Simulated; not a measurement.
# Ba3CsCd2As4, PBE: a self-consistent calculation at fixed positions

Program: an electronic-structure code (development build), plane waves with its own PAW datasets. The cell is a crystal's, with a point defect. It was generated, and needn't be a real material.

## Input

Lengths are in Å, energies in eV and positions fractional. Keys for the starting density, mixing and convergence are left out.

```yaml
crystal:
  lattice:
    - [4.646022, 0.041542, 0.007999]
    - [2.244287, -9.109789, -0.164008]
    - [-0.014027, -0.155464, -8.277531]
  atoms:
    - { symbol: Ba, position: [0.29032, 0.417699, 0.399772] }
    - { symbol: Ba, position: [0.693063, 0.594399, 0.890952] }
    - { symbol: Cs, position: [0.466568, 0.074673, 0.74234] }
    - { symbol: Ba, position: [0.543472, 0.924475, 0.232867] }
    - { symbol: Cd, position: [0.096179, 0.799909, 0.570522] }
    - { symbol: Cd, position: [0.901859, 0.192119, 0.078148] }
    - { symbol: As, position: [0.070626, 0.889952, 0.941345] }
    - { symbol: As, position: [0.950106, 0.124353, 0.425828] }
    - { symbol: As, position: [0.336259, 0.340976, 0.998743] }
    - { symbol: As, position: [0.658263, 0.664352, 0.514963] }
kpoints:
  mp_grid: { grid: [4, 2, 2], shift: [0.0, 0.0, 0.5] }
magnetization:
  spin_polarized: false
scf:
  occupations: { method: gaussian, width: 0.0154 }
  lower_state_search: "off"
hamiltonian:
  pseudopotentials: { kind: paw }
  xc: pbe
basis:
  ecutwfc: 420
```

## Result

- Free energy: -59459.5200 eV per cell, -5945.9520 eV per atom (its zero depends on the PAW datasets)
- Energy extrapolated to zero smearing: -59459.5197 eV per cell
- Valence electrons: 139
- k-points at the start of the run: 8
- Spin: not polarised

Electrons near each atom are the smooth valence density's integral over a sphere (radii in Å: Ba 1.40, Cs 1.40, Cd 1.40, As 1.40). The spheres may overlap, only waves up to 11 Å⁻¹ are summed, and the values aren't ionic charges.

| Atom | Electrons |
|---|---|
| Ba 1 | 7.32 |
| Ba 2 | 7.35 |
| Cs 3 | 6.74 |
| Ba 4 | 7.37 |
| Cd 5 | 18.69 |
| Cd 6 | 18.69 |
| As 7 | 13.92 |
| As 8 | 13.89 |
| As 9 | 13.97 |
| As 10 | 14.08 |

Long-wave Fourier components of the smooth valence density, as its integral over the cell times exp(-iG·r), in electrons:

| h k l | d, Å | Re | Im |
|---|---|---|---|
| 0 1 0 | 9.125 | 18.9 | 0.57 |
| 0 0 1 | 8.273 | 0.52 | -1.00 |
| 0 1 1 | 6.245 | -19.9 | -32.6 |
| 0 1 -1 | 6.019 | 24.1 | -27.3 |
| 0 2 0 | 4.562 | -22.5 | -1.06 |
| 1 0 0 | 4.521 | 22.4 | -1.27 |
| 1 1 0 | 4.483 | 25.1 | -1.58 |
| 0 0 2 | 4.137 | 51.6 | -1.09 |
| 0 2 1 | 4.059 | -0.36 | 18.4 |
| 1 0 -1 | 3.987 | -7.79 | -1.80 |
| 1 1 1 | 3.952 | -5.46 | 3.09 |
| 1 0 1 | 3.947 | 6.24 | -6.61 |
| 0 2 -1 | 3.934 | 7.34 | 18.9 |
| 1 1 -1 | 3.931 | 8.14 | 5.96 |

This state isn't known to be the ground state.
